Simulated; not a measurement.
# Fe2Yb4S8, a composed functional +U: a self-consistent calculation at fixed positions

Program: an electronic-structure code (development build), plane waves with its own PAW datasets. The cell is strained, with displaced atoms. It was generated, and needn't be a real material.

## Input

Lengths are in Å, energies in eV and positions fractional. Keys for the starting density, mixing and convergence are left out.

```yaml
crystal:
  lattice:
    - [-0.019478, 5.381149, 5.431721]
    - [5.380164, 0.026999, 5.385243]
    - [5.43816, 5.392667, -0.030996]
  atoms:
    - { symbol: Fe, position: [0.971768, 0.00763, 0.967081] }
    - { symbol: Fe, position: [0.261229, 0.275222, 0.2271] }
    - { symbol: Yb, position: [0.652784, 0.618784, 0.565196] }
    - { symbol: Yb, position: [0.131686, 0.631509, 0.598296] }
    - { symbol: Yb, position: [0.635346, 0.622375, 0.090965] }
    - { symbol: Yb, position: [0.642507, 0.116628, 0.617326] }
    - { symbol: S, position: [0.390054, 0.354342, 0.401851] }
    - { symbol: S, position: [0.372846, 0.903642, 0.864728] }
    - { symbol: S, position: [0.375497, 0.370499, 0.884385] }
    - { symbol: S, position: [0.866494, 0.412701, 0.852432] }
    - { symbol: S, position: [0.886849, 0.419992, 0.321367] }
    - { symbol: S, position: [0.92567, 0.825418, 0.880421] }
    - { symbol: S, position: [0.361982, 0.880927, 0.363843] }
    - { symbol: S, position: [0.853727, 0.899103, 0.407828] }
kpoints:
  mp_grid: { grid: [3, 3, 3], shift: [0.0, 0.5, 0.0] }
magnetization:
  spin_polarized: false
scf:
  occupations: { method: fermi_dirac }
hamiltonian:
  pseudopotentials: { kind: paw }
  xc: { exchange: { b88: 0.76, rpw86: 0.24 }, correlation: lda }
  hubbard:
    projectors: all-electron-ortho-atomic
    sites:
      - { species: Fe, l: d, u_eff: 5.2 }
      - { species: Yb, l: f, u_eff: 4.06 }
basis:
  ecutwfc: 420
```

## Result

- Free energy: -72120.1584 eV per cell, -5151.4399 eV per atom (its zero depends on the PAW datasets)
- Energy extrapolated to zero smearing: -72119.9356 eV per cell
- Valence electrons: 176
- k-points at the start of the run: 14
- Spin: not polarised

Electrons near each atom are the smooth valence density's integral over a sphere (radii in Å: Fe 1.40, Yb 1.40, S 1.32). The spheres may overlap, only waves up to 11 Å⁻¹ are summed, and the values aren't ionic charges.

| Atom | Electrons |
|---|---|
| Fe 1 | 15.36 |
| Fe 2 | 15.44 |
| Yb 3 | 22.22 |
| Yb 4 | 22.27 |
| Yb 5 | 22.25 |
| Yb 6 | 22.33 |
| S 7 | 5.50 |
| S 8 | 5.33 |
| S 9 | 5.43 |
| S 10 | 5.50 |
| S 11 | 5.53 |
| S 12 | 5.63 |
| S 13 | 5.41 |
| S 14 | 5.57 |

Eigenvalues of the Hubbard occupation matrices (for one spin):

- Fe 1 3d: 0.10 0.23 0.96 0.98 0.99
- Fe 2 3d: 0.14 0.21 0.94 0.98 0.99
- Yb 3 4f: 0.95 0.95 0.97 0.99 0.99 0.99 1.00
- Yb 4 4f: 0.93 0.95 0.96 0.99 0.99 1.00 1.00
- Yb 5 4f: 0.93 0.94 0.97 0.99 1.00 1.00 1.00
- Yb 6 4f: 0.92 0.96 0.97 0.99 0.99 1.00 1.00

Long-wave Fourier components of the smooth valence density, as its integral over the cell times exp(-iG·r), in electrons:

| h k l | d, Å | Re | Im |
|---|---|---|---|
| 0 0 1 | 6.280 | -18.9 | 13.0 |
| 1 0 0 | 6.262 | -11.6 | 21.9 |
| 1 1 1 | 6.233 | -17.6 | -13.2 |
| 0 1 0 | 6.191 | -18.6 | 17.0 |
| 1 1 0 | 5.423 | -4.00 | 5.46 |
| 0 1 1 | 5.418 | 1.00 | 3.74 |
| 1 0 1 | 5.373 | -1.57 | 3.82 |
| 1 0 -1 | 3.861 | 23.6 | -7.63 |
| 1 1 2 | 3.829 | 27.9 | 0.56 |
| 2 1 1 | 3.823 | 23.6 | 5.12 |
| 0 1 -1 | 3.812 | 22.3 | -12.8 |
| 1 2 1 | 3.806 | 24.3 | -4.90 |
| 1 -1 0 | 3.802 | 24.0 | -3.66 |
| 0 1 2 | 3.284 | 14.2 | 51.6 |

This state isn't known to be the ground state.
